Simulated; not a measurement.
# Y4F4S4, r2SCAN: a self-consistent calculation at fixed positions

Program: an electronic-structure code (development build), plane waves with its own PAW datasets. The cell matches entry 2107145 of the Crystallography Open Database, at 0.980 times its volume per atom.

## Input

Lengths are in Å, energies in eV and positions fractional. Keys for the starting density, mixing and convergence are left out.

```yaml
crystal:
  lattice:
    - [4.034135, 0.0, 0.0]
    - [-2.017068, 3.493668, 0.0]
    - [0.0, 0.0, 16.578488]
  atoms:
    - { symbol: "Y", position: [0.0, 0.0, 0.0] }
    - { symbol: "Y", position: [0.0, 0.0, 0.5] }
    - { symbol: F, position: [0.0, 0.0, 0.25] }
    - { symbol: F, position: [0.0, 0.0, 0.75] }
    - { symbol: "Y", position: [0.3333, 0.6667, 0.25] }
    - { symbol: "Y", position: [0.6666, 0.3333, 0.75] }
    - { symbol: F, position: [0.3333, 0.6667, 0.75] }
    - { symbol: F, position: [0.6666, 0.3333, 0.25] }
    - { symbol: S, position: [0.3333, 0.6667, 0.0852] }
    - { symbol: S, position: [0.6666, 0.3333, 0.5852] }
    - { symbol: S, position: [0.3333, 0.6667, 0.4148] }
    - { symbol: S, position: [0.6667, 0.3334, 0.9148] }
kpoints:
  mp_grid: { grid: [5, 5, 1], shift: [0.0, 0.0, 0.0] }
magnetization:
  spin_polarized: false
scf:
  occupations: { method: fermi_dirac }
  lower_state_search: "off"
hamiltonian:
  pseudopotentials: { kind: paw }
  xc: r2scan
basis:
  ecutwfc: 500
```

## Result

- Free energy: -22329.3495 eV per cell, -1860.7791 eV per atom (its zero depends on the PAW datasets)
- Energy extrapolated to zero smearing: -22329.3495 eV per cell
- Valence electrons: 96
- k-points at the start of the run: 13
- Spin: not polarised

Electrons near each atom are the smooth valence density's integral over a sphere (radii in Å: Y 1.40, F 0.96, S 1.32). The spheres may overlap, only waves up to 11 Å⁻¹ are summed, and the values aren't ionic charges.

| Atom | Electrons |
|---|---|
| Y 1 | 8.81 |
| Y 2 | 8.81 |
| F 3 | 6.79 |
| F 4 | 6.79 |
| Y 5 | 8.75 |
| Y 6 | 8.75 |
| F 7 | 6.79 |
| F 8 | 6.79 |
| S 9 | 5.48 |
| S 10 | 5.48 |
| S 11 | 5.48 |
| S 12 | 5.48 |

Long-wave Fourier components of the smooth valence density, as its integral over the cell times exp(-iG·r), in electrons:

| h k l | d, Å | Re | Im |
|---|---|---|---|
| 0 0 2 | 8.289 | -16.7 | 0.00 |
| 0 0 4 | 4.145 | 44.0 | 0.00 |
| 0 1 0 | 3.494 | 5.17 | 0.00 |
| 1 -1 0 | 3.494 | 5.16 | -0.01 |
| 1 0 0 | 3.494 | 5.16 | 0.00 |
| 0 1 1 | 3.419 | 5.89 | 0.00 |
| 0 1 -1 | 3.419 | -5.90 | 0.00 |
| 1 -1 1 | 3.419 | 5.89 | 0.00 |
| 1 -1 -1 | 3.419 | -5.89 | 0.00 |
| 1 0 1 | 3.419 | -5.89 | 0.00 |
| 1 0 -1 | 3.419 | 5.90 | 0.00 |
| 0 1 2 | 3.219 | 8.16 | 0.00 |
| 0 1 -2 | 3.219 | 8.16 | 0.00 |
| 1 -1 2 | 3.219 | 8.16 | 0.00 |

This state isn't known to be the ground state.
